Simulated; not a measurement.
# RbScSe2, PBE: a self-consistent calculation at fixed positions

Program: an electronic-structure code (development build), plane waves with its own PAW datasets. The cell is a known structure type with other elements put in, then strained and with its atoms displaced. It was generated, and needn't be a real material.

## Input

Lengths are in Å, energies in eV and positions fractional. Keys for the starting density, mixing and convergence are left out.

```yaml
crystal:
  lattice:
    - [1.932442, 3.318125, 0.040261]
    - [-1.934941, 3.319568, 0.021606]
    - [0.037617, -2.142128, 7.490787]
  atoms:
    - { symbol: Rb, position: [0.019719, 0.990572, 0.997486] }
    - { symbol: Sc, position: [0.474772, 0.504532, 0.500561] }
    - { symbol: Se, position: [0.238616, 0.233028, 0.686735] }
    - { symbol: Se, position: [0.766402, 0.760298, 0.314881] }
kpoints:
  mp_grid: { grid: [5, 5, 3], shift: [0.0, 0.0, 0.5] }
magnetization:
  spin_polarized: false
scf:
  occupations: { method: cold, width: 0.0198 }
  lower_state_search: "off"
hamiltonian:
  pseudopotentials: { kind: paw }
  xc: pbe
basis:
  ecutwfc: 420
```

## Result

- Free energy: -16347.1761 eV per cell, -4086.7940 eV per atom (its zero depends on the PAW datasets)
- Energy extrapolated to zero smearing: -16347.1761 eV per cell
- Valence electrons: 52
- k-points at the start of the run: 38
- Spin: not polarised

Electrons near each atom are the smooth valence density's integral over a sphere (radii in Å: Rb 1.40, Sc 1.40, Se 1.40). The spheres may overlap, only waves up to 11 Å⁻¹ are summed, and the values aren't ionic charges.

| Atom | Electrons |
|---|---|
| Rb 1 | 7.52 |
| Sc 2 | 9.73 |
| Se 3 | 15.25 |
| Se 4 | 15.24 |

Long-wave Fourier components of the smooth valence density, as its integral over the cell times exp(-iG·r), in electrons:

| h k l | d, Å | Re | Im |
|---|---|---|---|
| 0 0 1 | 7.510 | -13.9 | 0.21 |
| 0 0 2 | 3.755 | -4.63 | 0.29 |
| 1 0 0 | 3.312 | -0.01 | -1.70 |
| 0 1 0 | 3.307 | -0.10 | 0.51 |
| 1 1 -1 | 3.274 | 3.24 | -1.22 |
| 0 1 -1 | 3.204 | -10.6 | -0.54 |
| 1 1 0 | 3.199 | -11.4 | 0.47 |
| 1 0 -1 | 3.187 | -10.7 | 0.69 |
| 1 0 1 | 2.896 | 28.9 | 0.12 |
| 0 1 1 | 2.876 | 28.8 | 0.40 |
| 1 1 -2 | 2.836 | 26.8 | 0.71 |
| 1 1 1 | 2.696 | 8.92 | -0.92 |
| 0 1 -2 | 2.683 | 11.2 | 0.64 |
| 1 0 -2 | 2.661 | 11.1 | -1.57 |

This state isn't known to be the ground state.
